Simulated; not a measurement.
# Cu2S2Ni3, PBE +U: a self-consistent calculation at fixed positions

Program: an electronic-structure code (development build), plane waves with its own PAW datasets. The cell is a known structure type with other elements put in, at an estimated volume. It was generated, and needn't be a real material.

## Input

Lengths are in Å, energies in eV and positions fractional. Keys for the starting density, mixing and convergence are left out.

```yaml
crystal:
  lattice:
    - [2.508044, 1.448019, 4.038088]
    - [-2.508044, 1.448019, 4.038088]
    - [0.0, -2.896038, 4.038088]
  atoms:
    - { symbol: Cu, position: [0.5, 0.5, 0.5], spin: 1.0 }
    - { symbol: S, position: [0.2178, 0.2178, 0.2178] }
    - { symbol: S, position: [0.7822, 0.7822, 0.7822] }
    - { symbol: Ni, position: [0.5, 0.5, 0.0], spin: 2.0 }
    - { symbol: Ni, position: [0.0, 0.5, 0.5], spin: 2.0 }
    - { symbol: Ni, position: [0.5, 0.0, 0.5], spin: 2.0 }
    - { symbol: Cu, position: [0.0, 0.0, 0.0], spin: 1.0 }
kpoints:
  mp_grid: { grid: [5, 5, 5], shift: [0.0, 0.0, 0.0] }
magnetization:
  spin_polarized: true
scf:
  occupations: { method: fermi_dirac }
hamiltonian:
  pseudopotentials: { kind: paw }
  xc: pbe
  hubbard:
    projectors: all-electron-ortho-atomic
    sites:
      - { species: Cu, l: d, u_eff: 2.31 }
      - { species: Ni, l: d, u_eff: 5.84 }
    double_counting: amf
basis:
  ecutwfc: 420
```

## Result

- Free energy: -32574.0302 eV per cell, -4653.4329 eV per atom (its zero depends on the PAW datasets)
- Energy extrapolated to zero smearing: -32573.9963 eV per cell
- Valence electrons: 104
- k-points at the start of the run: 63 (the crystal's symmetry wasn't imposed)
- Spin: collinear
- Total spin moment of the cell: about 1.7 μB

Electrons near each atom are the smooth valence density's integral over a sphere (radii in Å: Cu 1.40, S 1.32, Ni 1.38). The spheres may overlap, only waves up to 11 Å⁻¹ are summed, and the values aren't ionic charges. The spin moments are the program's own, from other spheres that don't overlap.

| Atom | Electrons | Spin moment, μB |
|---|---|---|
| Cu 1 | 18.60 | 0.03 |
| S 2 | 6.07 | 0.02 |
| S 3 | 6.07 | 0.02 |
| Ni 4 | 18.51 | 0.74 |
| Ni 5 | 18.51 | 0.74 |
| Ni 6 | 18.66 | 0.00 |
| Cu 7 | 18.62 | 0.02 |

Long-wave Fourier components of the smooth valence density, as its integral over the cell times exp(-iG·r), in electrons:

| h k l | d, Å | Re | Im |
|---|---|---|---|
| 0 1 0 | 4.089 | -13.6 | 0.00 |
| 1 0 0 | 4.089 | -13.8 | 0.00 |
| 0 0 1 | 4.089 | -13.8 | 0.00 |
| 1 1 1 | 4.038 | 41.3 | 0.00 |
| 0 1 1 | 3.530 | 10.4 | 0.00 |
| 1 0 1 | 3.530 | 10.6 | 0.00 |
| 1 1 0 | 3.530 | 10.4 | 0.00 |
| 1 -1 0 | 2.508 | 17.8 | 0.00 |
| 0 1 -1 | 2.508 | 17.8 | 0.00 |
| 1 0 -1 | 2.508 | 18.0 | 0.00 |
| 1 2 1 | 2.484 | 16.7 | 0.00 |
| 2 1 1 | 2.484 | 16.7 | 0.00 |
| 1 1 2 | 2.484 | 16.7 | 0.00 |
| 1 -1 1 | 2.138 | 33.6 | 0.00 |

This state isn't known to be the ground state.
